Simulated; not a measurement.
# Ge2Fe2Dy, PBE +U with spin-orbit coupling: a self-consistent calculation at fixed positions

Program: an electronic-structure code (development build), plane waves with its own PAW datasets. The cell matches entry 1525172 of the Crystallography Open Database, at 1.043 times its volume per atom.

## Input

Lengths are in Å, energies in eV and positions fractional. Keys for the starting density, mixing and convergence are left out.

```yaml
crystal:
  lattice:
    - [0.0, 4.013212, 0.0]
    - [4.013212, 0.0, 0.0]
    - [2.006606, 2.006606, -5.298718]
  atoms:
    - { symbol: Ge, position: [0.38, 0.38, 0.24] }
    - { symbol: Ge, position: [0.62, 0.62, 0.76] }
    - { symbol: Fe, position: [0.75, 0.25, 0.5] }
    - { symbol: Fe, position: [0.25, 0.75, 0.5] }
    - { symbol: Dy, position: [0.0, 0.0, 0.0] }
kpoints:
  mp_grid: { grid: [5, 5, 4], shift: [0.5, 0.5, 0.5] }
magnetization:
  noncollinear: true
  spin_orbit: true
scf:
  occupations: { method: cold, width: 0.0136 }
hamiltonian:
  pseudopotentials: { kind: paw_fr }
  xc: pbe
  hubbard:
    projectors: all-electron-ortho-atomic
    sites: [{ species: Dy, l: f, u_eff: 1.78 }]
basis:
  ecutwfc: 420
```

## Result

- Free energy: -28167.1543 eV per cell, -5633.4309 eV per atom (its zero depends on the PAW datasets)
- Energy extrapolated to zero smearing: -28167.1545 eV per cell
- Valence electrons: 80
- k-points at the start of the run: 50 (the crystal's symmetry wasn't imposed)
- Spin: spinor wavefunctions, with every site's spin moment under 0.01 μB

Electrons near each atom are the smooth valence density's integral over a sphere (radii in Å: Ge 1.40, Fe 1.40, Dy 1.40). The spheres may overlap, only waves up to 11 Å⁻¹ are summed, and the values aren't ionic charges.

| Atom | Electrons |
|---|---|
| Ge 1 | 13.34 |
| Ge 2 | 13.34 |
| Fe 3 | 15.78 |
| Fe 4 | 15.78 |
| Dy 5 | 17.92 |

Eigenvalues of the Hubbard occupation matrices (spin and orbital together):

- Dy 5 4f: 0.01 0.01 0.01 0.01 0.86 0.86 0.96 0.96 0.99 0.99 0.99 0.99 0.99 0.99

Long-wave Fourier components of the smooth valence density, as its integral over the cell times exp(-iG·r), in electrons:

| h k l | d, Å | Re | Im |
|---|---|---|---|
| 0 0 1 | 5.299 | -10.2 | 0.00 |
| 0 1 0 | 3.753 | -1.26 | 0.00 |
| 0 1 1 | 3.753 | -1.26 | 0.00 |
| 1 0 0 | 3.753 | -1.26 | 0.00 |
| 1 0 1 | 3.753 | -1.26 | 0.00 |
| 1 1 1 | 2.838 | 8.74 | 0.00 |
| 1 -1 0 | 2.838 | 8.74 | 0.00 |
| 0 1 2 | 2.652 | 22.9 | 0.00 |
| 0 1 -1 | 2.652 | 22.9 | 0.00 |
| 1 0 2 | 2.652 | 22.9 | 0.00 |
| 1 0 -1 | 2.652 | 23.0 | 0.00 |
| 0 0 2 | 2.649 | 14.7 | 0.00 |
| 1 1 0 | 2.502 | 32.3 | 0.00 |
| 1 1 2 | 2.502 | 32.3 | 0.00 |

A later search on this cell and these settings reached a state 708 meV per atom lower, so the state above isn't the ground state. An open f shell has many self-consistent states, and a run often ends in a higher one.
